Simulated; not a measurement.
# Sn4La2Cu2, r2SCAN: a self-consistent calculation at fixed positions

Program: an electronic-structure code (development build), plane waves with its own PAW datasets. The cell is a known structure type with other elements put in, then strained and with its atoms displaced. It was generated, and needn't be a real material.

## Input

Lengths are in Å, energies in eV and positions fractional. Keys for the starting density, mixing and convergence are left out.

```yaml
crystal:
  lattice:
    - [4.518405, 0.007761, -0.021074]
    - [2.242602, -9.564266, 0.006172]
    - [0.020843, 0.007726, -4.438374]
  atoms:
    - { symbol: Sn, position: [0.029437, 0.923932, 0.763625] }
    - { symbol: Sn, position: [0.960518, 0.081362, 0.2697] }
    - { symbol: La, position: [0.385156, 0.227727, 0.777869] }
    - { symbol: La, position: [0.597111, 0.781287, 0.269786] }
    - { symbol: Sn, position: [0.754675, 0.491096, 0.743512] }
    - { symbol: Sn, position: [0.232598, 0.514219, 0.235402] }
    - { symbol: Cu, position: [0.154546, 0.650808, 0.72333] }
    - { symbol: Cu, position: [0.831011, 0.345025, 0.253717] }
kpoints:
  mp_grid: { grid: [4, 2, 4], shift: [0.0, 0.0, 0.5] }
magnetization:
  spin_polarized: false
scf:
  occupations: { method: fermi_dirac }
  lower_state_search: "off"
hamiltonian:
  pseudopotentials: { kind: paw }
  xc: r2scan
basis:
  ecutwfc: 500
```

## Result

- Free energy: -49950.7492 eV per cell, -6243.8437 eV per atom (its zero depends on the PAW datasets)
- Energy extrapolated to zero smearing: -49950.7109 eV per cell
- Valence electrons: 116
- k-points at the start of the run: 16
- Spin: not polarised

Electrons near each atom are the smooth valence density's integral over a sphere (radii in Å: Sn 1.40, La 1.40, Cu 1.40). The spheres may overlap, only waves up to 11 Å⁻¹ are summed, and the values aren't ionic charges.

| Atom | Electrons |
|---|---|
| Sn 1 | 12.45 |
| Sn 2 | 12.46 |
| La 3 | 8.15 |
| La 4 | 8.15 |
| Sn 5 | 12.41 |
| Sn 6 | 12.41 |
| Cu 7 | 18.69 |
| Cu 8 | 18.67 |

Long-wave Fourier components of the smooth valence density, as its integral over the cell times exp(-iG·r), in electrons:

| h k l | d, Å | Re | Im |
|---|---|---|---|
| 0 1 0 | 9.568 | -20.9 | -0.32 |
| 0 2 0 | 4.784 | 8.96 | -0.67 |
| 0 0 1 | 4.438 | -2.71 | -0.20 |
| 1 0 0 | 4.401 | 29.4 | 0.93 |
| 1 1 0 | 4.394 | 23.9 | 0.81 |
| 0 1 -1 | 4.032 | 24.1 | -2.12 |
| 0 1 1 | 4.021 | -22.2 | -2.95 |
| 1 -1 0 | 3.693 | -14.8 | -0.04 |
| 1 2 0 | 3.681 | -13.0 | -2.26 |
| 0 2 -1 | 3.259 | -13.0 | 1.72 |
| 0 2 1 | 3.248 | 14.9 | 4.32 |
| 0 3 0 | 3.189 | 9.68 | 2.27 |
| 1 0 1 | 3.140 | 15.0 | 0.26 |
| 1 1 1 | 3.136 | -21.9 | -1.02 |

This state isn't known to be the ground state.
